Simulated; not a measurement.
# La2S4Nb2, r2SCAN: a self-consistent calculation at fixed positions

Program: an electronic-structure code (development build), plane waves with its own PAW datasets. The cell is a known structure type with other elements put in, at an estimated volume. It was generated, and needn't be a real material.

## Input

Lengths are in Å, energies in eV and positions fractional. Keys for the starting density, mixing and convergence are left out.

```yaml
crystal:
  lattice:
    - [3.28763, 0.0, 0.0]
    - [-1.643815, 2.847172, 0.0]
    - [0.0, 0.0, 16.09805]
  atoms:
    - { symbol: La, position: [0.0, 0.0, 0.0] }
    - { symbol: La, position: [0.0, 0.0, 0.5] }
    - { symbol: S, position: [0.3333, 0.6667, 0.152] }
    - { symbol: S, position: [0.6666, 0.3333, 0.652] }
    - { symbol: S, position: [0.3333, 0.6667, 0.348] }
    - { symbol: S, position: [0.6667, 0.3334, 0.848] }
    - { symbol: Nb, position: [0.0, 0.0, 0.25] }
    - { symbol: Nb, position: [0.0, 0.0, 0.75] }
kpoints:
  mp_grid: { grid: [6, 6, 2], shift: [0.0, 0.0, 0.0] }
magnetization:
  spin_polarized: false
scf:
  occupations: { method: gaussian, width: 0.0158 }
  lower_state_search: "off"
hamiltonian:
  pseudopotentials: { kind: paw }
  xc: r2scan
total_charge: 1
basis:
  ecutwfc: 500
```

## Result

- Free energy: -25305.8727 eV per cell, -3163.2341 eV per atom (its zero depends on the PAW datasets)
- Energy extrapolated to zero smearing: -25305.8724 eV per cell
- Valence electrons: 71
- k-points at the start of the run: 26
- Spin: not polarised

Electrons near each atom are the smooth valence density's integral over a sphere (radii in Å: La 1.40, S 1.32, Nb 1.40). The spheres may overlap, only waves up to 11 Å⁻¹ are summed, and the values aren't ionic charges.

| Atom | Electrons |
|---|---|
| La 1 | 8.36 |
| La 2 | 8.36 |
| S 3 | 5.56 |
| S 4 | 5.56 |
| S 5 | 5.56 |
| S 6 | 5.56 |
| Nb 7 | 11.45 |
| Nb 8 | 11.45 |

Long-wave Fourier components of the smooth valence density, as its integral over the cell times exp(-iG·r), in electrons:

| h k l | d, Å | Re | Im |
|---|---|---|---|
| 0 0 2 | 8.049 | -11.9 | 0.00 |
| 0 0 4 | 4.024 | 17.8 | 0.00 |
| 1 0 0 | 2.847 | 15.0 | 0.00 |
| 0 1 0 | 2.847 | 15.0 | 0.00 |
| 1 -1 0 | 2.847 | 15.0 | 0.00 |
| 1 0 1 | 2.804 | -6.50 | 0.00 |
| 1 0 -1 | 2.804 | 6.50 | 0.00 |
| 0 1 1 | 2.804 | 6.50 | 0.00 |
| 0 1 -1 | 2.804 | -6.50 | 0.00 |
| 1 -1 1 | 2.804 | 6.50 | 0.00 |
| 1 -1 -1 | 2.804 | -6.50 | 0.00 |
| 0 1 2 | 2.684 | -4.03 | 0.00 |
| 0 1 -2 | 2.684 | -4.03 | 0.00 |
| 1 0 2 | 2.684 | -4.03 | 0.00 |

This state isn't known to be the ground state.
